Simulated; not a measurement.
# YSi2, a composed functional: a self-consistent calculation at fixed positions

Program: an electronic-structure code (development build), plane waves with its own PAW datasets. The cell is a known structure type with other elements put in, at an estimated volume. It was generated, and needn't be a real material.

## Input

Lengths are in Å, energies in eV and positions fractional. Keys for the starting density, mixing and convergence are left out.

```yaml
crystal:
  lattice:
    - [1.848352, 3.201437, 0.0]
    - [-1.848352, 3.201437, 0.0]
    - [0.0, 0.0, 4.317319]
  atoms:
    - { symbol: "Y", position: [0.0, 0.0, 0.0] }
    - { symbol: Si, position: [0.3333, 0.3334, 0.5] }
    - { symbol: Si, position: [0.6666, 0.6667, 0.5] }
kpoints:
  mp_grid: { grid: [6, 6, 4], shift: [0.0, 0.0, 0.0] }
magnetization:
  spin_polarized: false
scf:
  occupations: { method: methfessel_paxton, width: 0.0137 }
  lower_state_search: "off"
hamiltonian:
  pseudopotentials: { kind: paw }
  xc: { exchange: rpbe, correlation: pbe }
basis:
  ecutwfc: 420
```

## Result

- Free energy: -5133.7761 eV per cell, -1711.2587 eV per atom (its zero depends on the PAW datasets)
- Energy extrapolated to zero smearing: -5133.7761 eV per cell
- Valence electrons: 19
- k-points at the start of the run: 39
- Spin: not polarised

Electrons near each atom are the smooth valence density's integral over a sphere (radii in Å: Y 1.40, Si 1.40). The spheres may overlap, only waves up to 11 Å⁻¹ are summed, and the values aren't ionic charges.

| Atom | Electrons |
|---|---|
| Y 1 | 9.02 |
| Si 2 | 4.17 |
| Si 3 | 4.17 |

Long-wave Fourier components of the smooth valence density, as its integral over the cell times exp(-iG·r), in electrons:

| h k l | d, Å | Re | Im |
|---|---|---|---|
| 0 0 1 | 4.317 | 2.95 | 0.00 |
| 0 1 0 | 3.201 | 4.32 | 0.00 |
| 1 0 0 | 3.201 | 4.32 | 0.00 |
| 1 1 0 | 3.201 | 4.32 | 0.00 |
| 0 1 1 | 2.572 | 4.94 | 0.00 |
| 0 1 -1 | 2.572 | 4.94 | 0.00 |
| 1 0 1 | 2.572 | 4.94 | 0.00 |
| 1 0 -1 | 2.572 | 4.94 | 0.00 |
| 1 1 1 | 2.572 | 4.94 | 0.00 |
| 1 1 -1 | 2.572 | 4.94 | 0.00 |
| 0 0 2 | 2.159 | 3.61 | 0.00 |
| 1 -1 0 | 1.848 | 2.16 | 0.00 |
| 1 2 0 | 1.848 | 2.16 | 0.00 |
| 2 1 0 | 1.848 | 2.16 | 0.00 |

This state isn't known to be the ground state.
